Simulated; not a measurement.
# Pb2Tl4Hf2Se8, a composed functional: a self-consistent calculation at fixed positions

Program: an electronic-structure code (development build), plane waves with its own PAW datasets. The cell is a slab in vacuum. It was generated, and needn't be a real material.

## Input

Lengths are in Å, energies in eV and positions fractional. Keys for the starting density, mixing and convergence are left out.

```yaml
crystal:
  lattice:
    - [7.068719, 0.0, 0.0]
    - [2.519068, -8.620315, 0.0]
    - [0.0, 0.0, 24.02876616]
  atoms:
    - { symbol: Pb, position: [0.828711, 0.889395, 0.40844608] }
    - { symbol: Pb, position: [0.424835, 0.540559, 0.64625733] }
    - { symbol: Tl, position: [0.804475, 0.381507, 0.41677105] }
    - { symbol: Tl, position: [0.874134, 0.157152, 0.57670588] }
    - { symbol: Tl, position: [0.358468, 0.088405, 0.64613188] }
    - { symbol: Tl, position: [0.348233, 0.262032, 0.49479201] }
    - { symbol: Hf, position: [0.926821, 0.651937, 0.57019445] }
    - { symbol: Hf, position: [0.330564, 0.748787, 0.50190907] }
    - { symbol: Se, position: [0.203595, 0.833229, 0.6028613] }
    - { symbol: Se, position: [0.607039, 0.516219, 0.5418176] }
    - { symbol: Se, position: [0.071295, 0.62383, 0.47603528] }
    - { symbol: Se, position: [0.620933, 0.916997, 0.53222988] }
    - { symbol: Se, position: [0.581022, 0.202806, 0.35374268] }
    - { symbol: Se, position: [0.107514, 0.423825, 0.60944668] }
    - { symbol: Se, position: [0.493934, 0.719201, 0.40151926] }
    - { symbol: Se, position: [0.112664, 0.056248, 0.46086491] }
kpoints:
  mp_grid: { grid: [3, 2, 1], shift: [0.0, 0.5, 0.0] }
magnetization:
  spin_polarized: false
scf:
  occupations: { method: gaussian, width: 0.0251 }
  lower_state_search: "off"
hamiltonian:
  pseudopotentials: { kind: paw }
  xc: { exchange: rpw86, correlation: lda }
efield:
  axis: 3
  dipole_correction: true
basis:
  ecutwfc: 420
```

## Result

- Free energy: -146756.7109 eV per cell, -9172.2944 eV per atom (its zero depends on the PAW datasets)
- Energy extrapolated to zero smearing: -146756.7109 eV per cell
- Valence electrons: 260
- k-points at the start of the run: 3
- Spin: not polarised

Electrons near each atom are the smooth valence density's integral over a sphere (radii in Å: Pb 1.40, Tl 1.40, Hf 1.40, Se 1.40). The spheres may overlap, only waves up to 11 Å⁻¹ are summed, and the values aren't ionic charges.

| Atom | Electrons |
|---|---|
| Pb 1 | 11.81 |
| Pb 2 | 11.92 |
| Tl 3 | 11.17 |
| Tl 4 | 11.17 |
| Tl 5 | 11.15 |
| Tl 6 | 11.19 |
| Hf 7 | 24.05 |
| Hf 8 | 23.96 |
| Se 9 | 15.13 |
| Se 10 | 15.13 |
| Se 11 | 15.28 |
| Se 12 | 15.01 |
| Se 13 | 14.74 |
| Se 14 | 15.29 |
| Se 15 | 14.94 |
| Se 16 | 14.94 |

Long-wave Fourier components of the smooth valence density, as its integral over the cell times exp(-iG·r), in electrons:

| h k l | d, Å | Re | Im |
|---|---|---|---|
| 0 0 1 | 24.029 | -222 | 22.8 |
| 0 0 2 | 12.014 | 130 | -33.7 |
| 0 1 0 | 8.620 | -12.6 | 40.6 |
| 0 1 1 | 8.114 | 1.36 | -57.0 |
| 0 1 -1 | 8.114 | 21.0 | -27.8 |
| 0 0 3 | 8.010 | -35.7 | 29.7 |
| 0 1 2 | 7.004 | 6.64 | 65.4 |
| 0 1 -2 | 7.004 | -21.1 | 21.9 |
| 1 0 0 | 6.785 | -7.04 | -17.8 |
| 1 0 1 | 6.530 | 25.6 | 27.7 |
| 1 0 -1 | 6.530 | -25.9 | 2.39 |
| 1 1 0 | 6.252 | 10.2 | -1.09 |
| 1 1 1 | 6.050 | -5.67 | -4.77 |
| 1 1 -1 | 6.050 | -11.2 | 13.6 |

This state isn't known to be the ground state.
